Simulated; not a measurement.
# Cs4Sn2As4, PBE: a self-consistent calculation at fixed positions

Program: an electronic-structure code (development build), plane waves with its own PAW datasets. The cell matches entry 1008524 of the Crystallography Open Database, at 1.027 times its volume per atom.

## Input

Lengths are in Å, energies in eV and positions fractional. Keys for the starting density, mixing and convergence are left out.

```yaml
crystal:
  lattice:
    - [0.0, 0.0, 7.015261]
    - [7.394123, -3.901123, 3.507631]
    - [7.394123, 3.901123, -3.507631]
  atoms:
    - { symbol: Cs, position: [0.34, 0.0129, 0.6929] }
    - { symbol: Cs, position: [0.66, 0.9871, 0.3071] }
    - { symbol: Cs, position: [0.16, 0.6929, 0.0129] }
    - { symbol: Cs, position: [0.84, 0.3071, 0.9871] }
    - { symbol: Sn, position: [0.25, 0.5, 0.5] }
    - { symbol: Sn, position: [0.75, 0.5, 0.5] }
    - { symbol: As, position: [0.3252, 0.773, 0.4234] }
    - { symbol: As, position: [0.6748, 0.227, 0.5766] }
    - { symbol: As, position: [0.1748, 0.4234, 0.773] }
    - { symbol: As, position: [0.8252, 0.5766, 0.227] }
kpoints:
  mp_grid: { grid: [4, 3, 3], shift: [0.5, 0.0, 0.0] }
magnetization:
  spin_polarized: false
scf:
  occupations: { method: fermi_dirac }
  lower_state_search: "off"
hamiltonian:
  pseudopotentials: { kind: paw }
  xc: pbe
basis:
  ecutwfc: 420
```

## Result

- Free energy: -54160.5425 eV per cell, -5416.0543 eV per atom (its zero depends on the PAW datasets)
- Energy extrapolated to zero smearing: -54160.5411 eV per cell
- Valence electrons: 124
- k-points at the start of the run: 12
- Spin: not polarised

Electrons near each atom are the smooth valence density's integral over a sphere (radii in Å: Cs 1.40, Sn 1.40, As 1.40). The spheres may overlap, only waves up to 11 Å⁻¹ are summed, and the values aren't ionic charges.

| Atom | Electrons |
|---|---|
| Cs 1 | 6.69 |
| Cs 2 | 6.69 |
| Cs 3 | 6.69 |
| Cs 4 | 6.69 |
| Sn 5 | 12.30 |
| Sn 6 | 12.30 |
| As 7 | 14.01 |
| As 8 | 14.01 |
| As 9 | 14.01 |
| As 10 | 14.01 |

Long-wave Fourier components of the smooth valence density, as its integral over the cell times exp(-iG·r), in electrons:

| h k l | d, Å | Re | Im |
|---|---|---|---|
| 0 1 1 | 7.394 | 35.8 | 0.00 |
| 0 0 1 | 6.901 | -36.2 | 0.00 |
| 0 1 0 | 6.901 | -36.2 | 0.00 |
| 1 0 -2 | 4.263 | -24.8 | 0.00 |
| 1 1 1 | 4.263 | -24.8 | 0.00 |
| 1 2 0 | 4.263 | 24.8 | 0.00 |
| 1 -1 -1 | 4.263 | 24.8 | 0.00 |
| 0 1 2 | 4.167 | -23.7 | 0.00 |
| 0 2 1 | 4.167 | -23.7 | 0.00 |
| 0 1 -1 | 3.901 | -15.5 | 0.00 |
| 0 2 2 | 3.697 | -31.0 | 0.00 |
| 2 1 -1 | 3.508 | 42.4 | 0.00 |
| 0 0 2 | 3.450 | 11.1 | 0.00 |
| 0 2 0 | 3.450 | 11.1 | 0.00 |

This state isn't known to be the ground state.
